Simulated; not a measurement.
# NaRhRb2F6, revPBE with spin-orbit coupling: a self-consistent calculation at fixed positions

Program: an electronic-structure code (development build), plane waves with its own PAW datasets. The cell is strained, with displaced atoms. It was generated, and needn't be a real material.

## Input

Lengths are in Å, energies in eV and positions fractional. Keys for the starting density, mixing and convergence are left out.

```yaml
crystal:
  lattice:
    - [0.196714, 4.229577, 4.206424]
    - [4.186885, 0.032065, 4.371072]
    - [4.110806, 4.318146, 0.108145]
  atoms:
    - { symbol: Na, position: [0.521838, 0.484854, 0.54028] }
    - { symbol: Rh, position: [0.983324, 0.988096, 0.982038] }
    - { symbol: Rb, position: [0.253347, 0.256002, 0.261161] }
    - { symbol: Rb, position: [0.727098, 0.746586, 0.763476] }
    - { symbol: F, position: [0.764611, 0.220063, 0.235857] }
    - { symbol: F, position: [0.242291, 0.762665, 0.251868] }
    - { symbol: F, position: [0.200821, 0.777466, 0.760615] }
    - { symbol: F, position: [0.755827, 0.193306, 0.812527] }
    - { symbol: F, position: [0.257486, 0.231061, 0.763931] }
    - { symbol: F, position: [0.764632, 0.734582, 0.241869] }
kpoints:
  mp_grid: { grid: [4, 4, 4], shift: [0.0, 0.0, 0.0] }
magnetization:
  noncollinear: true
  spin_orbit: true
scf:
  occupations: { method: fermi_dirac }
hamiltonian:
  pseudopotentials: { kind: paw_fr }
  xc: revpbe
basis:
  ecutwfc: 420
```

## Result

- Free energy: -19306.7477 eV per cell, -1930.6748 eV per atom (its zero depends on the PAW datasets)
- Energy extrapolated to zero smearing: -19306.7461 eV per cell
- Valence electrons: 86
- k-points at the start of the run: 36
- Spin: spinor wavefunctions, with every site's spin moment under 0.01 μB

Electrons near each atom are the smooth valence density's integral over a sphere (radii in Å: Na 1.40, Rh 1.40, Rb 1.40, F 0.96). The spheres may overlap, only waves up to 11 Å⁻¹ are summed, and the values aren't ionic charges.

| Atom | Electrons |
|---|---|
| Na 1 | 8.60 |
| Rh 2 | 17.50 |
| Rb 3 | 7.50 |
| Rb 4 | 7.50 |
| F 5 | 6.74 |
| F 6 | 6.69 |
| F 7 | 6.88 |
| F 8 | 6.94 |
| F 9 | 6.68 |
| F 10 | 6.72 |

Long-wave Fourier components of the smooth valence density, as its integral over the cell times exp(-iG·r), in electrons:

| h k l | d, Å | Re | Im |
|---|---|---|---|
| 1 1 1 | 4.957 | 7.66 | 6.01 |
| 0 1 0 | 4.902 | 10.9 | 0.76 |
| 0 0 1 | 4.781 | 10.5 | 2.79 |
| 1 0 0 | 4.648 | 8.22 | 2.54 |
| 1 0 1 | 4.256 | 20.8 | 2.93 |
| 1 1 0 | 4.227 | 20.8 | 4.14 |
| 0 1 1 | 4.043 | 21.2 | 2.25 |
| 1 2 1 | 3.023 | 14.0 | 0.22 |
| 0 1 -1 | 3.022 | 15.8 | -2.36 |
| 2 1 1 | 2.977 | 12.5 | 5.26 |
| 1 1 2 | 2.976 | 13.2 | 1.10 |
| 1 -1 0 | 2.889 | 14.8 | -2.20 |
| 1 0 -1 | 2.830 | 13.6 | 3.47 |
| 1 2 0 | 2.592 | 8.59 | 3.26 |

This state isn't known to be the ground state.
